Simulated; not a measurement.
# Au8In16, r2SCAN: a self-consistent calculation at fixed positions

Program: an electronic-structure code (development build), plane waves with its own PAW datasets. The cell is strained, with displaced atoms. It was generated, and needn't be a real material.

## Input

Lengths are in Å, energies in eV and positions fractional. Keys for the starting density, mixing and convergence are left out.

```yaml
crystal:
  lattice:
    - [-3.331575, 6.514971, 3.03886]
    - [6.5777, -0.094846, 6.181962]
    - [3.349417, 6.627659, -3.246394]
  atoms:
    - { symbol: Au, position: [0.001275, 0.994207, 0.984905] }
    - { symbol: Au, position: [0.004533, 0.505043, 0.003223] }
    - { symbol: Au, position: [0.492752, 0.506059, 0.51263] }
    - { symbol: Au, position: [0.492141, 0.759995, 0.989745] }
    - { symbol: Au, position: [0.491621, 0.983639, 0.492137] }
    - { symbol: Au, position: [0.503819, 0.243057, 0.990869] }
    - { symbol: Au, position: [0.001295, 0.230739, 0.509016] }
    - { symbol: Au, position: [0.006, 0.766959, 0.495187] }
    - { symbol: In, position: [0.138758, 0.233061, 0.116739] }
    - { symbol: In, position: [0.12605, 0.748585, 0.124517] }
    - { symbol: In, position: [0.638848, 0.736238, 0.629803] }
    - { symbol: In, position: [0.61802, 0.998012, 0.125557] }
    - { symbol: In, position: [0.602945, 0.23319, 0.632936] }
    - { symbol: In, position: [0.64709, 0.50094, 0.104871] }
    - { symbol: In, position: [0.126996, 0.513436, 0.626812] }
    - { symbol: In, position: [0.115577, 0.002374, 0.634947] }
    - { symbol: In, position: [0.3852, 0.753251, 0.376388] }
    - { symbol: In, position: [0.366341, 0.225306, 0.364342] }
    - { symbol: In, position: [0.869689, 0.009275, 0.366255] }
    - { symbol: In, position: [0.874646, 0.246032, 0.880941] }
    - { symbol: In, position: [0.883151, 0.510005, 0.367916] }
    - { symbol: In, position: [0.866233, 0.746806, 0.883069] }
    - { symbol: In, position: [0.359681, 0.495881, 0.869483] }
    - { symbol: In, position: [0.397614, 0.014888, 0.863209] }
kpoints:
  mp_grid: { grid: [3, 2, 3], shift: [0.0, 0.0, 0.0] }
magnetization:
  spin_polarized: false
scf:
  occupations: { method: fermi_dirac }
  lower_state_search: "off"
hamiltonian:
  pseudopotentials: { kind: paw }
  xc: r2scan
basis:
  ecutwfc: 500
```

## Result

- Free energy: -195102.5332 eV per cell, -8129.2722 eV per atom (its zero depends on the PAW datasets)
- Energy extrapolated to zero smearing: -195102.4202 eV per cell
- Valence electrons: 360
- k-points at the start of the run: 10
- Spin: not polarised

Electrons near each atom are the smooth valence density's integral over a sphere (radii in Å: Au 1.40, In 1.40). The spheres may overlap, only waves up to 11 Å⁻¹ are summed, and the values aren't ionic charges.

| Atom | Electrons |
|---|---|
| Au 1 | 18.07 |
| Au 2 | 18.11 |
| Au 3 | 18.01 |
| Au 4 | 18.04 |
| Au 5 | 18.11 |
| Au 6 | 18.13 |
| Au 7 | 18.02 |
| Au 8 | 18.05 |
| In 9 | 11.50 |
| In 10 | 11.52 |
| In 11 | 11.52 |
| In 12 | 11.54 |
| In 13 | 11.51 |
| In 14 | 11.47 |
| In 15 | 11.46 |
| In 16 | 11.61 |
| In 17 | 11.56 |
| In 18 | 11.48 |
| In 19 | 11.50 |
| In 20 | 11.49 |
| In 21 | 11.44 |
| In 22 | 11.53 |
| In 23 | 11.53 |
| In 24 | 11.61 |

Long-wave Fourier components of the smooth valence density, as its integral over the cell times exp(-iG·r), in electrons:

| h k l | d, Å | Re | Im |
|---|---|---|---|
| 0 1 0 | 9.008 | 9.45 | 3.67 |
| 0 0 1 | 7.601 | 3.77 | 6.08 |
| 1 0 0 | 7.422 | -0.48 | -2.88 |
| 1 0 1 | 6.569 | 0.64 | 0.70 |
| 0 1 1 | 5.923 | -1.31 | -6.10 |
| 1 -1 0 | 5.912 | 0.03 | -1.58 |
| 0 1 -1 | 5.702 | -5.49 | -1.16 |
| 1 1 0 | 5.560 | -4.12 | 0.86 |
| 1 -1 1 | 5.364 | -7.23 | 1.90 |
| 1 1 1 | 5.253 | -7.64 | 8.22 |
| 1 0 -1 | 4.577 | 0.27 | 6.25 |
| 0 2 0 | 4.504 | 1.14 | -12.8 |
| 1 -1 -1 | 4.186 | -2.49 | -8.85 |
| 1 0 2 | 3.990 | 0.51 | -1.93 |

This state isn't known to be the ground state.
